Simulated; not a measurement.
# Pt2Ba2, r2SCAN: a self-consistent calculation at fixed positions

Program: an electronic-structure code (development build), plane waves with its own PAW datasets. The cell matches entry 4113101 of the Crystallography Open Database, at 1.029 times its volume per atom.

## Input

Lengths are in Å, energies in eV and positions fractional. Keys for the starting density, mixing and convergence are left out.

```yaml
crystal:
  lattice:
    - [2.552817, 4.421608, 0.0]
    - [-2.552817, 4.421608, 0.0]
    - [0.0, 0.0, 5.472124]
  atoms:
    - { symbol: Pt, position: [0.0, 0.0, 0.0] }
    - { symbol: Pt, position: [0.0, 0.0, 0.5] }
    - { symbol: Ba, position: [0.3333, 0.3334, 0.25] }
    - { symbol: Ba, position: [0.6666, 0.6667, 0.75] }
kpoints:
  mp_grid: { grid: [4, 4, 4], shift: [0.0, 0.0, 0.0] }
magnetization:
  spin_polarized: false
scf:
  occupations: { method: cold, width: 0.0228 }
  lower_state_search: "off"
hamiltonian:
  pseudopotentials: { kind: paw }
  xc: r2scan
basis:
  ecutwfc: 500
```

## Result

- Free energy: -37006.0314 eV per cell, -9251.5078 eV per atom (its zero depends on the PAW datasets)
- Energy extrapolated to zero smearing: -37006.0314 eV per cell
- Valence electrons: 56
- k-points at the start of the run: 21
- Spin: not polarised

Electrons near each atom are the smooth valence density's integral over a sphere (radii in Å: Pt 1.40, Ba 1.40). The spheres may overlap, only waves up to 11 Å⁻¹ are summed, and the values aren't ionic charges.

| Atom | Electrons |
|---|---|
| Pt 1 | 17.01 |
| Pt 2 | 17.01 |
| Ba 3 | 7.40 |
| Ba 4 | 7.40 |

Long-wave Fourier components of the smooth valence density, as its integral over the cell times exp(-iG·r), in electrons:

| h k l | d, Å | Re | Im |
|---|---|---|---|
| 0 1 0 | 4.422 | 22.9 | 0.00 |
| 1 0 0 | 4.422 | 22.9 | 0.00 |
| 1 1 0 | 4.422 | 22.9 | 0.00 |
| 0 1 1 | 3.439 | -7.44 | 0.00 |
| 0 1 -1 | 3.439 | 7.44 | 0.00 |
| 1 0 1 | 3.439 | -7.44 | 0.00 |
| 1 0 -1 | 3.439 | 7.44 | 0.00 |
| 1 1 1 | 3.439 | 7.44 | 0.00 |
| 1 1 -1 | 3.439 | -7.44 | 0.00 |
| 0 0 2 | 2.736 | 14.0 | 0.00 |
| 1 -1 0 | 2.553 | 22.9 | 0.00 |
| 1 2 0 | 2.553 | 22.9 | 0.00 |
| 2 1 0 | 2.553 | 22.9 | 0.00 |
| 0 1 2 | 2.327 | 18.1 | 0.00 |

This state isn't known to be the ground state.
